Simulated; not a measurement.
# O8InGe2Rb, r2SCAN: a self-consistent calculation at fixed positions

Program: an electronic-structure code (development build), plane waves with its own PAW datasets. The cell is a known structure type with other elements put in, then strained and with its atoms displaced. It was generated, and needn't be a real material.

## Input

Lengths are in Å, energies in eV and positions fractional. Keys for the starting density, mixing and convergence are left out.

```yaml
crystal:
  lattice:
    - [5.920504, -0.018365, 0.005731]
    - [-2.976157, 5.144766, 0.008754]
    - [0.007457, 0.017457, 7.657873]
  atoms:
    - { symbol: O, position: [0.352412, 0.680309, 0.509408] }
    - { symbol: O, position: [0.670233, 0.330495, 0.506843] }
    - { symbol: In, position: [0.01389, 0.006203, 0.995183] }
    - { symbol: Ge, position: [0.331751, 0.678803, 0.243625] }
    - { symbol: Ge, position: [0.667255, 0.341966, 0.770091] }
    - { symbol: O, position: [0.165845, 0.857721, 0.182998] }
    - { symbol: O, position: [0.145139, 0.315315, 0.192542] }
    - { symbol: O, position: [0.662851, 0.850631, 0.187572] }
    - { symbol: O, position: [0.820662, 0.138399, 0.803647] }
    - { symbol: O, position: [0.331543, 0.154572, 0.822071] }
    - { symbol: O, position: [0.835066, 0.685423, 0.808446] }
    - { symbol: Rb, position: [0.007335, 0.009029, 0.491378] }
kpoints:
  mp_grid: { grid: [4, 4, 3], shift: [0.5, 0.0, 0.0] }
magnetization:
  spin_polarized: false
scf:
  occupations: { method: gaussian, width: 0.0217 }
  lower_state_search: "off"
hamiltonian:
  pseudopotentials: { kind: paw }
  xc: r2scan
total_charge: 2
basis:
  ecutwfc: 500
```

## Result

- Free energy: -22032.7046 eV per cell, -1836.0587 eV per atom (its zero depends on the PAW datasets)
- Energy extrapolated to zero smearing: -22032.7010 eV per cell
- Valence electrons: 96
- k-points at the start of the run: 24
- Spin: not polarised

Electrons near each atom are the smooth valence density's integral over a sphere (radii in Å: O 0.95, In 1.40, Ge 1.40, Rb 1.40). The spheres may overlap, only waves up to 11 Å⁻¹ are summed, and the values aren't ionic charges.

| Atom | Electrons |
|---|---|
| O 1 | 5.19 |
| O 2 | 5.20 |
| In 3 | 11.29 |
| Ge 4 | 13.73 |
| Ge 5 | 13.90 |
| O 6 | 5.52 |
| O 7 | 5.44 |
| O 8 | 5.52 |
| O 9 | 5.44 |
| O 10 | 5.58 |
| O 11 | 5.52 |
| Rb 12 | 7.43 |

Long-wave Fourier components of the smooth valence density, as its integral over the cell times exp(-iG·r), in electrons:

| h k l | d, Å | Re | Im |
|---|---|---|---|
| 0 0 1 | 7.658 | 7.48 | 0.46 |
| 1 -1 0 | 5.143 | 5.53 | -0.69 |
| 0 1 0 | 5.136 | 9.43 | 0.16 |
| 1 0 0 | 5.116 | 5.05 | -0.34 |
| 0 1 1 | 4.274 | 35.6 | -2.29 |
| 1 -1 -1 | 4.271 | -16.5 | -3.59 |
| 1 -1 1 | 4.268 | 36.4 | -0.63 |
| 1 0 1 | 4.262 | -17.5 | -1.51 |
| 0 1 -1 | 4.256 | -14.5 | 0.63 |
| 1 0 -1 | 4.246 | 36.8 | 0.39 |
| 0 0 2 | 3.829 | -18.3 | 1.76 |
| 0 1 2 | 3.076 | 19.8 | -1.01 |
| 1 -1 -2 | 3.072 | 5.40 | -2.28 |
| 1 0 2 | 3.071 | 5.48 | -1.60 |

This state isn't known to be the ground state.
